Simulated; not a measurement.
# C2Ca2Se2O2, PBE: a self-consistent calculation at fixed positions

Program: an electronic-structure code (development build), plane waves with its own PAW datasets. The cell is a known structure type with other elements put in, at an estimated volume. It was generated, and needn't be a real material.

## Input

Lengths are in Å, energies in eV and positions fractional. Keys for the starting density, mixing and convergence are left out.

```yaml
crystal:
  lattice:
    - [1.859929, 3.221491, 0.0]
    - [-1.859929, 3.221491, 0.0]
    - [0.0, 0.0, 11.252078]
  atoms:
    - { symbol: C, position: [0.0, 0.0, 0.44016] }
    - { symbol: C, position: [0.0, 0.0, 0.94016] }
    - { symbol: Ca, position: [0.33333, 0.33334, 0.70707] }
    - { symbol: Ca, position: [0.66667, 0.66666, 0.20707] }
    - { symbol: Se, position: [0.66667, 0.66666, 0.52821] }
    - { symbol: Se, position: [0.33333, 0.33334, 0.02821] }
    - { symbol: O, position: [0.0, 0.0, 0.2756] }
    - { symbol: O, position: [0.0, 0.0, 0.7756] }
kpoints:
  mp_grid: { grid: [6, 6, 2], shift: [0.0, 0.0, 0.5] }
magnetization:
  spin_polarized: false
scf:
  occupations: { method: fermi_dirac }
  lower_state_search: "off"
hamiltonian:
  pseudopotentials: { kind: paw }
  xc: pbe
basis:
  ecutwfc: 420
```

## Result

- Free energy: -16205.4447 eV per cell, -2025.6806 eV per atom (its zero depends on the PAW datasets)
- Energy extrapolated to zero smearing: -16205.4404 eV per cell
- Valence electrons: 72
- k-points at the start of the run: 7
- Spin: not polarised

Electrons near each atom are the smooth valence density's integral over a sphere (radii in Å: C 1.06, Ca 1.40, Se 1.40, O 0.95). The spheres may overlap, only waves up to 11 Å⁻¹ are summed, and the values aren't ionic charges.

| Atom | Electrons |
|---|---|
| C 1 | 3.19 |
| C 2 | 3.19 |
| Ca 3 | 8.64 |
| Ca 4 | 8.64 |
| Se 5 | 15.01 |
| Se 6 | 15.01 |
| O 7 | 5.59 |
| O 8 | 5.59 |

Long-wave Fourier components of the smooth valence density, as its integral over the cell times exp(-iG·r), in electrons:

| h k l | d, Å | Re | Im |
|---|---|---|---|
| 0 0 2 | 5.626 | 6.81 | -10.1 |
| 0 1 0 | 3.221 | -3.28 | 0.00 |
| 1 0 0 | 3.221 | -3.28 | 0.00 |
| 1 1 0 | 3.221 | -3.28 | 0.00 |
| 0 1 1 | 3.097 | 6.27 | -16.2 |
| 0 1 -1 | 3.097 | -6.27 | -16.2 |
| 1 0 1 | 3.097 | 6.27 | -16.2 |
| 1 0 -1 | 3.097 | -6.27 | -16.2 |
| 1 1 1 | 3.097 | -6.27 | 16.2 |
| 1 1 -1 | 3.097 | 6.27 | 16.2 |
| 0 0 4 | 2.813 | 28.2 | -5.26 |
| 0 1 2 | 2.796 | -10.4 | 11.7 |
| 0 1 -2 | 2.796 | -10.4 | -11.7 |
| 1 0 2 | 2.796 | -10.4 | 11.7 |

This state isn't known to be the ground state.
